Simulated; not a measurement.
# KAg2PS4, a composed functional: a self-consistent calculation at fixed positions

Program: an electronic-structure code (development build), plane waves with its own PAW datasets. The cell is a known structure type with other elements put in, at an estimated volume, with no exact symmetry. It was generated, and needn't be a real material.

## Input

Lengths are in Å, energies in eV and positions fractional. Keys for the starting density, mixing and convergence are left out.

```yaml
crystal:
  lattice:
    - [-2.99464728, 2.92063399, 3.80126379]
    - [3.09520786, -3.31936268, 4.20752015]
    - [3.10911321, 3.4338286, -4.12569667]
  atoms:
    - { symbol: K, position: [0.511172, 0.498685, 0.022879] }
    - { symbol: Ag, position: [0.732355, 0.26035, 0.496726] }
    - { symbol: Ag, position: [0.239366, 0.762322, 0.504858] }
    - { symbol: P, position: [0.023164, 0.029171, 0.015643] }
    - { symbol: S, position: [0.310824, 0.307782, 0.352274] }
    - { symbol: S, position: [0.678333, 0.040326, 0.025811] }
    - { symbol: S, position: [0.951381, 0.945906, 0.625704] }
    - { symbol: S, position: [0.030119, 0.676522, 0.97841] }
kpoints:
  mp_grid: { grid: [4, 4, 4], shift: [0.0, 0.5, 0.5] }
magnetization:
  spin_polarized: false
scf:
  occupations: { method: fermi_dirac }
  lower_state_search: "off"
hamiltonian:
  pseudopotentials: { kind: paw }
  xc:
    exchange: { pbe: { weight: 1.0, kappa: 0.488, mu: 0.2692 } }
    correlation: lda
basis:
  ecutwfc: 420
```

## Result

- Free energy: -21367.1342 eV per cell, -2670.8918 eV per atom (its zero depends on the PAW datasets)
- Energy extrapolated to zero smearing: -21367.1342 eV per cell
- Valence electrons: 76
- k-points at the start of the run: 32
- Spin: not polarised

Electrons near each atom are the smooth valence density's integral over a sphere (radii in Å: K 1.40, Ag 1.40, P 1.39, S 1.32). The spheres may overlap, only waves up to 11 Å⁻¹ are summed, and the values aren't ionic charges.

| Atom | Electrons |
|---|---|
| K 1 | 7.90 |
| Ag 2 | 18.33 |
| Ag 3 | 18.21 |
| P 4 | 6.32 |
| S 5 | 6.09 |
| S 6 | 5.73 |
| S 7 | 5.71 |
| S 8 | 5.60 |

Long-wave Fourier components of the smooth valence density, as the integral over the cell of the density times exp(-iG·r), in electrons:

| h k l | d, Å | Re | Im |
|---|---|---|---|
| 0 1 -1 | 5.221 | 2.58 | -0.35 |
| 0 1 0 | 4.964 | 1.46 | -0.42 |
| 1 0 -1 | 4.828 | 0.08 | -1.25 |
| 1 0 0 | 4.729 | 0.58 | 0.35 |
| 0 0 1 | 4.516 | -18.7 | -1.60 |
| 1 -1 0 | 4.345 | -18.0 | -5.66 |
| 1 1 -1 | 3.988 | -23.6 | -0.90 |
| 1 -1 1 | 3.163 | 26.3 | 2.55 |
| 1 -1 -1 | 3.100 | 24.7 | 5.11 |
| 0 2 -1 | 3.079 | 32.4 | -11.8 |
| 1 1 -2 | 3.069 | 31.8 | 10.6 |
| 1 1 0 | 2.916 | 30.1 | 7.80 |
| 2 0 -1 | 2.815 | 30.1 | -3.88 |
| 0 1 -2 | 2.764 | -4.92 | 4.92 |

This state isn't known to be the ground state.
